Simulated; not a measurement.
# Hg6Th2, PBEsol with spin-orbit coupling: a self-consistent calculation at fixed positions

Program: an electronic-structure code (development build), plane waves with its own PAW datasets. The cell is strained, with displaced atoms. It was generated, and needn't be a real material.

## Input

Lengths are in Å, energies in eV and positions fractional. Keys for the starting density, mixing and convergence are left out.

```yaml
crystal:
  lattice:
    - [6.943891, 0.101459, -0.024508]
    - [-3.384079, 5.766825, -0.111999]
    - [-0.017888, -0.104723, 4.710572]
  atoms:
    - { symbol: Hg, position: [0.799373, 0.635667, 0.296397] }
    - { symbol: Hg, position: [0.167673, 0.834628, 0.755166] }
    - { symbol: Hg, position: [0.307171, 0.137473, 0.246266] }
    - { symbol: Hg, position: [0.202788, 0.344696, 0.741933] }
    - { symbol: Hg, position: [0.851205, 0.195522, 0.26267] }
    - { symbol: Hg, position: [0.667724, 0.857823, 0.731916] }
    - { symbol: Th, position: [0.319155, 0.672933, 0.228308] }
    - { symbol: Th, position: [0.701712, 0.364086, 0.775342] }
kpoints:
  mp_grid: { grid: [3, 3, 4], shift: [0.0, 0.0, 0.0] }
magnetization:
  noncollinear: true
  spin_orbit: true
scf:
  occupations: { method: fermi_dirac }
hamiltonian:
  pseudopotentials: { kind: paw_fr }
  xc: pbesol
basis:
  ecutwfc: 420
```

## Result

- Free energy: -108504.7276 eV per cell, -13563.0909 eV per atom (its zero depends on the PAW datasets)
- Energy extrapolated to zero smearing: -108504.6427 eV per cell
- Valence electrons: 144
- k-points at the start of the run: 19
- Spin: spinor wavefunctions, with every site's spin moment under 0.01 μB

Electrons near each atom are the smooth valence density's integral over a sphere (radii in Å: Hg 1.40, Th 1.40). The spheres may overlap, only waves up to 11 Å⁻¹ are summed, and the values aren't ionic charges.

| Atom | Electrons |
|---|---|
| Hg 1 | 18.79 |
| Hg 2 | 18.75 |
| Hg 3 | 18.67 |
| Hg 4 | 18.71 |
| Hg 5 | 18.72 |
| Hg 6 | 18.68 |
| Th 7 | 8.54 |
| Th 8 | 8.57 |

Long-wave Fourier components of the smooth valence density, as the integral over the cell of the density times exp(-iG·r), in electrons:

| h k l | d, Å | Re | Im |
|---|---|---|---|
| 1 0 0 | 6.038 | 8.47 | -1.97 |
| 1 -1 0 | 5.884 | 6.62 | -1.56 |
| 0 1 0 | 5.811 | 6.05 | -1.25 |
| 0 0 1 | 4.707 | -5.55 | 0.59 |
| 1 0 -1 | 3.764 | -17.0 | -3.46 |
| 0 1 -1 | 3.738 | 18.5 | -4.66 |
| 1 -1 1 | 3.706 | -19.5 | 1.20 |
| 1 0 1 | 3.663 | 13.4 | -8.94 |
| 1 -1 -1 | 3.646 | 12.4 | -1.83 |
| 0 1 1 | 3.583 | -15.8 | -0.43 |
| 2 -1 0 | 3.471 | -19.4 | -5.43 |
| 1 1 0 | 3.426 | -16.3 | -9.80 |
| 1 -2 0 | 3.341 | -18.3 | 2.86 |
| 2 0 0 | 3.019 | -52.1 | -0.30 |

This state isn't known to be the ground state.
